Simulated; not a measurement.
# Mo3N2, PBEsol +U with spin-orbit coupling: a self-consistent calculation at fixed positions

Program: an electronic-structure code (development build), plane waves with its own PAW datasets. The cell is a crystal's, with a point defect. It was generated, and needn't be a real material.

## Input

Lengths are in Å, energies in eV and positions fractional. Keys for the starting density, mixing and convergence are left out.

```yaml
crystal:
  lattice:
    - [0.004474, 4.262712, -0.000943]
    - [4.256378, 0.004474, 0.000309]
    - [2.130132, 2.134492, -4.055577]
  atoms:
    - { symbol: Mo, position: [0.03221, 0.542033, 0.947113], spin: 2, spin_axis: [0.42149, 0.42235, -0.80248] }
    - { symbol: Mo, position: [0.458835, 0.968089, 0.025031], spin: -2, spin_axis: [0.42149, 0.42235, -0.80248] }
    - { symbol: Mo, position: [0.669411, 0.732124, 0.557834], spin: 2, spin_axis: [0.42149, 0.42235, -0.80248] }
    - { symbol: "N", position: [0.984198, 0.980049, 0.028567] }
    - { symbol: "N", position: [0.731506, 0.275153, 0.546214] }
kpoints:
  mp_grid: { grid: [5, 5, 5], shift: [0.0, 0.0, 0.5] }
magnetization:
  noncollinear: true
  spin_orbit: true
scf:
  occupations: { method: fermi_dirac }
hamiltonian:
  pseudopotentials: { kind: paw_fr }
  xc: pbesol
  hubbard:
    projectors: all-electron-ortho-atomic
    sites: [{ species: Mo, l: d, u_eff: 3.08 }]
basis:
  ecutwfc: 420
```

## Result

- Free energy: -15440.9009 eV per cell, -3088.1802 eV per atom (its zero depends on the PAW datasets)
- Energy extrapolated to zero smearing: -15440.8621 eV per cell
- Valence electrons: 52
- k-points at the start of the run: 125
- Spin: spinor wavefunctions
- Total spin moment of the cell: about (-0.3, -1.3, 0.6) μB

Electrons near each atom are the smooth valence density's integral over a sphere (radii in Å: Mo 1.40, N 1.02). The spheres may overlap, only waves up to 11 Å⁻¹ are summed, and the values aren't ionic charges. The spin moments are the program's own, under a smooth weight round each atom that overlaps its neighbours', so an atom can show some of a neighbour's spin and they needn't add up to the total.

| Atom | Electrons | Spin moment (x, y, z), μB |
|---|---|---|
| Mo 1 | 12.73 | -0.46, -1.33, 0.10 |
| Mo 2 | 12.92 | 0.10, -0.28, 0.62 |
| Mo 3 | 12.97 | 0.21, 0.73, -0.26 |
| N 4 | 5.01 | -0.02, -0.05, 0.01 |
| N 5 | 4.88 | -0.02, -0.08, 0.03 |

Eigenvalues of the Hubbard occupation matrices (spin and orbital together):

- Mo 1 4d: 0.15 0.23 0.29 0.32 0.40 0.47 0.65 0.67 0.83 0.87
- Mo 2 4d: 0.24 0.32 0.36 0.40 0.44 0.53 0.56 0.60 0.66 0.81
- Mo 3 4d: 0.24 0.32 0.39 0.43 0.44 0.47 0.55 0.69 0.70 0.77

Long-wave Fourier components of the smooth valence density, as its integral over the cell times exp(-iG·r), in electrons:

| h k l | d, Å | Re | Im |
|---|---|---|---|
| 0 0 1 | 4.055 | 9.90 | 5.80 |
| 1 0 1 | 3.774 | 4.47 | -13.2 |
| 1 0 0 | 3.773 | -1.10 | 8.05 |
| 0 1 0 | 3.769 | 2.24 | 10.3 |
| 0 1 1 | 3.769 | 3.14 | -5.97 |
| 1 1 1 | 3.015 | -7.23 | 2.04 |
| 1 -1 0 | 3.009 | -7.98 | 1.04 |
| 1 1 2 | 2.420 | -12.6 | -3.40 |
| 1 1 0 | 2.419 | -10.0 | -2.91 |
| 1 -1 1 | 2.417 | -12.0 | -2.50 |
| 1 -1 -1 | 2.416 | -10.7 | -1.81 |
| 1 0 2 | 2.284 | 4.15 | 9.40 |
| 1 0 -1 | 2.283 | 7.12 | -9.95 |
| 0 1 -1 | 2.282 | 5.27 | 3.47 |

This state isn't known to be the ground state.
